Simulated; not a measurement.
# H6Ba3Ga6, r2SCAN: a self-consistent calculation at fixed positions

Program: an electronic-structure code (development build), plane waves with its own PAW datasets. The cell is a slab in vacuum. It was generated, and needn't be a real material.

## Input

Lengths are in Å, energies in eV and positions fractional. Keys for the starting density, mixing and convergence are left out.

```yaml
crystal:
  lattice:
    - [4.518799, 0.0, 0.0]
    - [2.183261, 3.933562, 0.0]
    - [0.0, 0.0, 30.09550833]
  atoms:
    - { symbol: H, position: [0.353658, 0.353536, 0.38761468] }
    - { symbol: H, position: [0.373244, 0.351966, 0.5517589] }
    - { symbol: H, position: [0.369225, 0.362751, 0.71756583] }
    - { symbol: H, position: [0.679219, 0.694075, 0.34707395] }
    - { symbol: H, position: [0.690647, 0.684343, 0.51306782] }
    - { symbol: H, position: [0.690421, 0.701104, 0.6777191] }
    - { symbol: Ba, position: [0.007825, 0.02228, 0.36785138] }
    - { symbol: Ba, position: [0.016196, 0.03053, 0.53355917] }
    - { symbol: Ba, position: [0.031126, 0.042249, 0.69895136] }
    - { symbol: Ga, position: [0.319571, 0.340115, 0.28243417] }
    - { symbol: Ga, position: [0.329375, 0.347661, 0.44539399] }
    - { symbol: Ga, position: [0.356299, 0.342554, 0.61185934] }
    - { symbol: Ga, position: [0.689839, 0.648344, 0.29149696] }
    - { symbol: Ga, position: [0.678044, 0.697473, 0.45997618] }
    - { symbol: Ga, position: [0.682598, 0.703067, 0.62042414] }
kpoints:
  mp_grid: { grid: [5, 5, 1], shift: [0.5, 0.5, 0.0] }
magnetization:
  spin_polarized: false
scf:
  occupations: { method: fermi_dirac }
  lower_state_search: "off"
hamiltonian:
  pseudopotentials: { kind: paw }
  xc: r2scan
efield:
  axis: 3
  dipole_correction: true
  amplitude: 0.294
basis:
  ecutwfc: 500
```

## Result

- Free energy: -40736.7832 eV per cell, -2715.7855 eV per atom (its zero depends on the PAW datasets)
- Energy extrapolated to zero smearing: -40736.7540 eV per cell
- Valence electrons: 114
- k-points at the start of the run: 13
- Spin: not polarised

Electrons near each atom are the smooth valence density's integral over a sphere (radii in Å: H 0.66, Ba 1.40, Ga 1.40). The spheres may overlap, only waves up to 11 Å⁻¹ are summed, and the values aren't ionic charges.

| Atom | Electrons |
|---|---|
| H 1 | 0.67 |
| H 2 | 0.66 |
| H 3 | 0.63 |
| H 4 | 0.68 |
| H 5 | 0.71 |
| H 6 | 0.68 |
| Ba 7 | 7.36 |
| Ba 8 | 7.35 |
| Ba 9 | 7.34 |
| Ga 10 | 11.85 |
| Ga 11 | 12.09 |
| Ga 12 | 12.07 |
| Ga 13 | 12.12 |
| Ga 14 | 12.20 |
| Ga 15 | 12.13 |

Long-wave Fourier components of the smooth valence density, as its integral over the cell times exp(-iG·r), in electrons:

| h k l | d, Å | Re | Im |
|---|---|---|---|
| 0 0 1 | 30.096 | -73.3 | -10.6 |
| 0 0 2 | 15.048 | 1.38 | 0.11 |
| 0 0 3 | 10.032 | 23.6 | 13.9 |
| 0 0 4 | 7.524 | -0.55 | -2.00 |
| 0 0 5 | 6.019 | -11.6 | -28.6 |
| 0 0 6 | 5.016 | -8.53 | 41.7 |
| 0 0 7 | 4.299 | 21.6 | -24.4 |
| 1 0 0 | 3.951 | -16.0 | 0.46 |
| 0 1 0 | 3.934 | -17.4 | -0.48 |
| 1 0 1 | 3.917 | 10.2 | 4.01 |
| 1 0 -1 | 3.917 | 11.2 | -6.14 |
| 0 1 1 | 3.900 | 9.28 | 8.82 |
| 0 1 -1 | 3.900 | 10.6 | -10.7 |
| 1 1 0 | 3.885 | -21.8 | 1.11 |

This state isn't known to be the ground state.
